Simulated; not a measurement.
# Pb4Au2, r2SCAN: a self-consistent calculation at fixed positions

Program: an electronic-structure code (development build), plane waves with its own PAW datasets. The cell is strained, with displaced atoms. It was generated, and needn't be a real material.

## Input

Lengths are in Å, energies in eV and positions fractional. Keys for the starting density, mixing and convergence are left out.

```yaml
crystal:
  lattice:
    - [-0.096591, -0.038883, 5.792461]
    - [3.345836, -3.657952, 2.858861]
    - [3.475093, 3.690618, -2.983959]
  atoms:
    - { symbol: Pb, position: [0.605353, 0.530079, 0.798686] }
    - { symbol: Pb, position: [0.11458, 0.194574, 0.465054] }
    - { symbol: Pb, position: [0.343271, 0.499914, 0.191915] }
    - { symbol: Pb, position: [0.854723, 0.78203, 0.506445] }
    - { symbol: Au, position: [0.227305, 0.057294, 0.035274] }
    - { symbol: Au, position: [0.802516, 0.94778, 0.0127] }
kpoints:
  mp_grid: { grid: [4, 4, 4], shift: [0.0, 0.5, 0.0] }
magnetization:
  spin_polarized: false
scf:
  occupations: { method: fermi_dirac }
  lower_state_search: "off"
hamiltonian:
  pseudopotentials: { kind: paw }
  xc: r2scan
basis:
  ecutwfc: 500
```

## Result

- Free energy: -74009.9182 eV per cell, -12334.9864 eV per atom (its zero depends on the PAW datasets)
- Energy extrapolated to zero smearing: -74009.8813 eV per cell
- Valence electrons: 94
- k-points at the start of the run: 32
- Spin: not polarised

Electrons near each atom are the smooth valence density's integral over a sphere (radii in Å: Pb 1.40, Au 1.40). The spheres may overlap, only waves up to 11 Å⁻¹ are summed, and the values aren't ionic charges.

| Atom | Electrons |
|---|---|
| Pb 1 | 12.05 |
| Pb 2 | 12.12 |
| Pb 3 | 12.10 |
| Pb 4 | 12.05 |
| Au 5 | 17.96 |
| Au 6 | 17.97 |

Long-wave Fourier components of the smooth valence density, as its integral over the cell times exp(-iG·r), in electrons:

| h k l | d, Å | Re | Im |
|---|---|---|---|
| 0 0 1 | 5.008 | 16.9 | -6.44 |
| 0 1 0 | 4.963 | 14.1 | 1.96 |
| 1 1 -1 | 4.568 | 0.32 | 0.55 |
| 1 0 0 | 4.509 | 7.27 | -1.56 |
| 1 0 -1 | 4.491 | 6.70 | 1.69 |
| 1 1 0 | 4.339 | -1.24 | -0.58 |
| 0 1 -1 | 3.655 | 19.1 | 4.10 |
| 0 1 1 | 3.409 | 9.90 | -4.57 |
| 2 1 -1 | 2.895 | 5.79 | 6.51 |
| 1 1 -2 | 2.857 | -23.2 | 0.10 |
| 1 -1 0 | 2.812 | 34.6 | 1.96 |
| 1 2 -1 | 2.801 | 13.1 | 1.25 |
| 1 0 1 | 2.789 | -19.4 | -5.23 |
| 1 0 -2 | 2.776 | 28.0 | 2.54 |

This state isn't known to be the ground state.
